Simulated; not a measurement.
# Ti2Ho2O2, a composed functional: a self-consistent calculation at fixed positions

Program: an electronic-structure code (development build), plane waves with its own PAW datasets. The cell is a known structure type with other elements put in, at an estimated volume. It was generated, and needn't be a real material.

## Input

Lengths are in Å, energies in eV and positions fractional. Keys for the starting density, mixing and convergence are left out.

```yaml
crystal:
  lattice:
    - [3.497378, 0.0, 0.0]
    - [0.0, 3.497378, 0.0]
    - [0.0, 0.0, 7.678208]
  atoms:
    - { symbol: Ti, position: [0.0, 0.5, 0.67] }
    - { symbol: Ti, position: [0.5, 0.0, 0.33] }
    - { symbol: Ho, position: [0.0, 0.5, 0.133] }
    - { symbol: Ho, position: [0.5, 0.0, 0.867] }
    - { symbol: O, position: [0.0, 0.0, 0.0] }
    - { symbol: O, position: [0.5, 0.5, 0.0] }
kpoints:
  mp_grid: { grid: [3, 3, 1], shift: [0, 0, 0] }
magnetization:
  spin_polarized: false
scf:
  occupations: { method: fermi_dirac, width: 0.024 }
hamiltonian:
  pseudopotentials: { kind: paw }
  xc:
    exchange: pbe
    correlation: pbe
    exx: { coeff: 0.179, omega: 0.234 }
basis:
  ecutwfc: 420
```

## Result

The hybrid ran on the mesh above. Its free energy and density were then corrected to a 5×5×3 mesh, by adding the change that a PBE run showed between the two meshes.

- Free energy: -28759.5151 eV per cell, -4793.2525 eV per atom (its zero depends on the PAW datasets)
- Valence electrons: 78
- Spin: not polarised

Electrons near each atom are the smooth valence density's integral over a sphere (radii in Å: Ti 1.40, Ho 1.40, O 0.95). The spheres may overlap, only waves up to 11 Å⁻¹ are summed, and the values aren't ionic charges.

| Atom | Electrons |
|---|---|
| Ti 1 | 10.60 |
| Ti 2 | 10.60 |
| Ho 3 | 19.97 |
| Ho 4 | 19.97 |
| O 5 | 6.00 |
| O 6 | 6.00 |

Long-wave Fourier components of the smooth valence density, as its integral over the cell times exp(-iG·r), in electrons:

| h k l | d, Å | Re | Im |
|---|---|---|---|
| 0 0 1 | 7.678 | 26.8 | 0.00 |
| 0 0 2 | 3.839 | -2.25 | 0.00 |
| 0 1 1 | 3.183 | 0.00 | 7.89 |
| 0 1 -1 | 3.183 | 0.00 | -7.89 |
| 1 0 1 | 3.183 | 0.00 | -7.95 |
| 1 0 -1 | 3.183 | 0.00 | 7.87 |
| 0 1 2 | 2.585 | 0.00 | 34.9 |
| 0 1 -2 | 2.585 | 0.00 | -34.9 |
| 1 0 2 | 2.585 | 0.00 | -35.0 |
| 1 0 -2 | 2.585 | 0.00 | 35.0 |
| 0 0 3 | 2.559 | 1.72 | 0.00 |
| 1 1 0 | 2.473 | -27.3 | 0.00 |
| 1 -1 0 | 2.473 | -27.4 | 0.00 |
| 1 1 1 | 2.354 | -1.98 | 0.00 |

A later search on this cell and these settings reached a lower state, so the state above isn't the ground state.
